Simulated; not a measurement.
# Ba6Pb2O2, PBEsol: a self-consistent calculation at fixed positions

Program: an electronic-structure code (development build), plane waves with its own PAW datasets. The cell is disordered. It was generated, and needn't be a real material.

## Input

Lengths are in Å, energies in eV and positions fractional. Keys for the starting density, mixing and convergence are left out.

```yaml
crystal:
  lattice:
    - [6.340081, 1.193464, -0.437074]
    - [0.241165, 7.395754, -1.558225]
    - [-0.92112, 1.862837, 7.349892]
  atoms:
    - { symbol: Ba, position: [0.11878, 0.327071, 0.473658] }
    - { symbol: Ba, position: [0.435725, 0.846451, 0.142747] }
    - { symbol: Ba, position: [0.048808, 0.830969, 0.471134] }
    - { symbol: Ba, position: [0.311412, 0.490534, 0.879746] }
    - { symbol: Ba, position: [0.620939, 0.237336, 0.286736] }
    - { symbol: Ba, position: [0.573065, 0.964776, 0.700247] }
    - { symbol: Pb, position: [0.05251, 0.221298, 0.061847] }
    - { symbol: Pb, position: [0.930252, 0.770898, 0.044891] }
    - { symbol: O, position: [0.706111, 0.236726, 0.900928] }
    - { symbol: O, position: [0.390243, 0.569954, 0.378706] }
kpoints:
  mp_grid: { grid: [3, 3, 3], shift: [0.0, 0.5, 0.0] }
magnetization:
  spin_polarized: false
scf:
  occupations: { method: fermi_dirac }
  lower_state_search: "off"
hamiltonian:
  pseudopotentials: { kind: paw }
  xc: pbesol
basis:
  ecutwfc: 420
```

## Result

- Free energy: -59807.0833 eV per cell, -5980.7083 eV per atom (its zero depends on the PAW datasets)
- Energy extrapolated to zero smearing: -59806.9300 eV per cell
- Valence electrons: 100
- k-points at the start of the run: 14
- Spin: not polarised

Electrons near each atom are the smooth valence density's integral over a sphere (radii in Å: Ba 1.40, Pb 1.40, O 0.95). The spheres may overlap, only waves up to 11 Å⁻¹ are summed, and the values aren't ionic charges.

| Atom | Electrons |
|---|---|
| Ba 1 | 7.43 |
| Ba 2 | 7.44 |
| Ba 3 | 7.42 |
| Ba 4 | 7.42 |
| Ba 5 | 7.42 |
| Ba 6 | 7.40 |
| Pb 7 | 12.05 |
| Pb 8 | 12.12 |
| O 9 | 5.43 |
| O 10 | 5.42 |

Long-wave Fourier components of the smooth valence density, as its integral over the cell times exp(-iG·r), in electrons:

| h k l | d, Å | Re | Im |
|---|---|---|---|
| 0 0 1 | 7.546 | 14.9 | -12.8 |
| 0 1 0 | 7.349 | 4.34 | -3.38 |
| 1 0 0 | 6.228 | 6.97 | -5.64 |
| 0 1 1 | 5.459 | 3.12 | -0.75 |
| 1 1 0 | 5.414 | 2.65 | 12.1 |
| 1 0 -1 | 5.203 | 10.8 | 11.2 |
| 0 1 -1 | 5.090 | 1.91 | -2.18 |
| 1 1 -1 | 4.574 | 4.77 | 3.51 |
| 1 0 1 | 4.483 | 4.70 | 2.32 |
| 1 -1 0 | 4.284 | -0.76 | 11.6 |
| 1 1 1 | 4.243 | -7.25 | -7.68 |
| 1 -1 -1 | 3.980 | 4.77 | 3.85 |
| 0 0 2 | 3.773 | 16.0 | 1.65 |
| 0 2 0 | 3.674 | -21.3 | 8.31 |

This state isn't known to be the ground state.
